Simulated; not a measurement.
# GeHoAu, PBE: a self-consistent calculation at fixed positions

Program: an electronic-structure code (development build), plane waves with its own PAW datasets. The cell is a known structure type with other elements put in, then strained and with its atoms displaced. It was generated, and needn't be a real material.

## Input

Lengths are in Å, energies in eV and positions fractional. Keys for the starting density, mixing and convergence are left out.

```yaml
crystal:
  lattice:
    - [-0.03211, 3.156396, 3.208919]
    - [3.165285, 0.001279, 3.17553]
    - [3.19103, 3.148751, -0.024466]
  atoms:
    - { symbol: Ge, position: [0.986928, 0.007912, 0.003761] }
    - { symbol: Ho, position: [0.479592, 0.510057, 0.524157] }
    - { symbol: Au, position: [0.235326, 0.2486, 0.245532] }
kpoints:
  mp_grid: { grid: [5, 5, 5], shift: [0.0, 0.0, 0.0] }
magnetization:
  spin_polarized: false
scf:
  occupations: { method: fermi_dirac }
  lower_state_search: "off"
hamiltonian:
  pseudopotentials: { kind: paw }
  xc: pbe
basis:
  ecutwfc: 420
```

## Result

- Free energy: -28762.8905 eV per cell, -9587.6302 eV per atom (its zero depends on the PAW datasets)
- Energy extrapolated to zero smearing: -28762.5403 eV per cell
- Valence electrons: 54
- k-points at the start of the run: 63
- Spin: not polarised

Electrons near each atom are the smooth valence density's integral over a sphere (radii in Å: Ge 1.40, Ho 1.40, Au 1.40). The spheres may overlap, only waves up to 11 Å⁻¹ are summed, and the values aren't ionic charges.

| Atom | Electrons |
|---|---|
| Ge 1 | 12.93 |
| Ho 2 | 19.17 |
| Au 3 | 18.12 |

Long-wave Fourier components of the smooth valence density, as its integral over the cell times exp(-iG·r), in electrons:

| h k l | d, Å | Re | Im |
|---|---|---|---|
| 1 0 0 | 3.704 | -3.27 | -14.7 |
| 0 0 1 | 3.692 | -4.03 | -11.6 |
| 1 1 1 | 3.655 | -6.29 | 14.9 |
| 0 1 0 | 3.653 | -4.43 | -13.2 |
| 1 1 0 | 3.204 | 11.9 | 0.00 |
| 0 1 1 | 3.194 | 11.5 | -4.21 |
| 1 0 1 | 3.152 | 11.8 | -1.21 |
| 1 0 -1 | 2.283 | 27.0 | 4.39 |
| 2 1 1 | 2.250 | 26.8 | 3.01 |
| 1 -1 0 | 2.246 | 26.7 | 3.77 |
| 0 1 -1 | 2.244 | 26.9 | 0.57 |
| 1 2 1 | 2.242 | 26.8 | -0.76 |
| 1 1 2 | 2.241 | 26.5 | -1.32 |
| 2 1 0 | 1.940 | -3.13 | 5.51 |

This state isn't known to be the ground state.
